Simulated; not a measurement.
# C4B4Y2, a composed functional: a self-consistent calculation at fixed positions

Program: an electronic-structure code (development build), plane waves with its own PAW datasets. The cell is a known structure type with other elements put in, at an estimated volume. It was generated, and needn't be a real material.

## Input

Lengths are in Å, energies in eV and positions fractional. Keys for the starting density, mixing and convergence are left out.

```yaml
crystal:
  lattice:
    - [5.316694, 0.0, 0.0]
    - [0.0, 5.316694, 0.0]
    - [0.0, 0.0, 3.563128]
  atoms:
    - { symbol: C, position: [0.1626, 0.6626, 0.5] }
    - { symbol: C, position: [0.3374, 0.1626, 0.5] }
    - { symbol: C, position: [0.8374, 0.3374, 0.5] }
    - { symbol: C, position: [0.6626, 0.8374, 0.5] }
    - { symbol: B, position: [0.3622, 0.8622, 0.5] }
    - { symbol: B, position: [0.1378, 0.3622, 0.5] }
    - { symbol: B, position: [0.6378, 0.1378, 0.5] }
    - { symbol: B, position: [0.8622, 0.6378, 0.5] }
    - { symbol: "Y", position: [0.0, 0.0, 0.0] }
    - { symbol: "Y", position: [0.5, 0.5, 0.0] }
kpoints:
  mp_grid: { grid: [4, 4, 5], shift: [0.0, 0.0, 0.5] }
magnetization:
  spin_polarized: false
scf:
  occupations: { method: fermi_dirac }
  lower_state_search: "off"
hamiltonian:
  pseudopotentials: { kind: paw }
  xc: { exchange: { rpbe: 0.54, slater: 0.46 }, correlation: lda }
basis:
  ecutwfc: 420
```

## Result

- Free energy: -9287.6197 eV per cell, -928.7620 eV per atom (its zero depends on the PAW datasets)
- Energy extrapolated to zero smearing: -9287.5905 eV per cell
- Valence electrons: 50
- k-points at the start of the run: 18
- Spin: not polarised

Electrons near each atom are the smooth valence density's integral over a sphere (radii in Å: C 1.06, B 1.15, Y 1.40). The spheres may overlap, only waves up to 11 Å⁻¹ are summed, and the values aren't ionic charges.

| Atom | Electrons |
|---|---|
| C 1 | 4.37 |
| C 2 | 4.37 |
| C 3 | 4.37 |
| C 4 | 4.37 |
| B 5 | 3.89 |
| B 6 | 3.89 |
| B 7 | 3.89 |
| B 8 | 3.89 |
| Y 9 | 9.02 |
| Y 10 | 9.02 |

Long-wave Fourier components of the smooth valence density, as its integral over the cell times exp(-iG·r), in electrons:

| h k l | d, Å | Re | Im |
|---|---|---|---|
| 1 1 0 | 3.760 | 6.94 | 0.00 |
| 1 -1 0 | 3.760 | 6.94 | 0.00 |
| 0 0 1 | 3.563 | -5.61 | 0.00 |
| 0 2 0 | 2.658 | 4.19 | 0.00 |
| 2 0 0 | 2.658 | 4.19 | 0.00 |
| 1 1 1 | 2.586 | 12.8 | 0.00 |
| 1 1 -1 | 2.586 | 12.8 | 0.00 |
| 1 -1 1 | 2.586 | 12.8 | 0.00 |
| 1 -1 -1 | 2.586 | 12.8 | 0.00 |
| 1 2 0 | 2.378 | -2.82 | 0.00 |
| 1 -2 0 | 2.378 | 2.82 | 0.00 |
| 2 1 0 | 2.378 | 2.82 | 0.00 |
| 2 -1 0 | 2.378 | -2.82 | 0.00 |
| 0 2 1 | 2.131 | 9.73 | 0.00 |

This state isn't known to be the ground state.
